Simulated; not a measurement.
# C2Cl2O4Pb2, r2SCAN: a self-consistent calculation at fixed positions

Program: an electronic-structure code (development build), plane waves with its own PAW datasets. The cell is a slab in vacuum. It was generated, and needn't be a real material.

## Input

Lengths are in Å, energies in eV and positions fractional. Keys for the starting density, mixing and convergence are left out.

```yaml
crystal:
  lattice:
    - [9.044498, 0.0, 0.0]
    - [0.013733, 4.084688, 0.0]
    - [0.0, 0.0, 19.38178999]
  atoms:
    - { symbol: C, position: [0.515223, 0.613338, 0.47203085] }
    - { symbol: C, position: [0.529461, 0.315962, 0.53009778] }
    - { symbol: Cl, position: [0.890784, 0.258955, 0.45346632] }
    - { symbol: Cl, position: [0.152357, 0.66972, 0.54941491] }
    - { symbol: O, position: [0.629964, 0.765607, 0.46841125] }
    - { symbol: O, position: [0.393947, 0.669874, 0.43855599] }
    - { symbol: O, position: [0.41791, 0.177985, 0.53652076] }
    - { symbol: O, position: [0.639744, 0.27516, 0.56144402] }
    - { symbol: Pb, position: [0.805931, 0.723521, 0.5611394] }
    - { symbol: Pb, position: [0.228013, 0.215052, 0.44407066] }
kpoints:
  mp_grid: { grid: [2, 5, 1], shift: [0.0, 0.5, 0.0] }
magnetization:
  spin_polarized: true
scf:
  occupations: { method: fermi_dirac }
hamiltonian:
  pseudopotentials: { kind: paw }
  xc: r2scan
efield:
  axis: 3
  dipole_correction: true
basis:
  ecutwfc: 500
```

## Result

- Free energy: -28786.8468 eV per cell, -2878.6847 eV per atom (its zero depends on the PAW datasets)
- Energy extrapolated to zero smearing: -28786.8468 eV per cell
- Valence electrons: 74
- k-points at the start of the run: 6
- Spin: collinear, with every site's spin moment under 0.01 μB

Electrons near each atom are the smooth valence density's integral over a sphere (radii in Å: C 1.06, Cl 1.28, O 0.95, Pb 1.40). The spheres may overlap, only waves up to 11 Å⁻¹ are summed, and the values aren't ionic charges.

| Atom | Electrons |
|---|---|
| C 1 | 5.54 |
| C 2 | 6.31 |
| Cl 3 | 6.18 |
| Cl 4 | 6.18 |
| O 5 | 6.03 |
| O 6 | 5.93 |
| O 7 | 6.13 |
| O 8 | 6.14 |
| Pb 9 | 11.75 |
| Pb 10 | 11.75 |

Long-wave Fourier components of the smooth valence density, as its integral over the cell times exp(-iG·r), in electrons:

| h k l | d, Å | Re | Im |
|---|---|---|---|
| 0 0 1 | 19.382 | -69.2 | 0.76 |
| 0 0 2 | 9.691 | 56.1 | -1.24 |
| 1 0 0 | 9.044 | -9.70 | 1.39 |
| 1 0 1 | 8.196 | 2.33 | -0.67 |
| 1 0 -1 | 8.196 | 16.8 | -1.89 |
| 1 0 2 | 6.612 | 3.64 | -0.01 |
| 1 0 -2 | 6.612 | -21.7 | 2.02 |
| 0 0 3 | 6.461 | -37.6 | 1.26 |
| 1 0 3 | 5.257 | -7.11 | 0.43 |
| 1 0 -3 | 5.257 | 23.4 | -1.73 |
| 0 0 4 | 4.845 | 17.8 | -0.84 |
| 2 0 0 | 4.522 | -9.94 | 1.62 |
| 2 0 1 | 4.404 | 10.3 | -1.84 |
| 2 0 -1 | 4.404 | 7.20 | -0.79 |

This state isn't known to be the ground state.
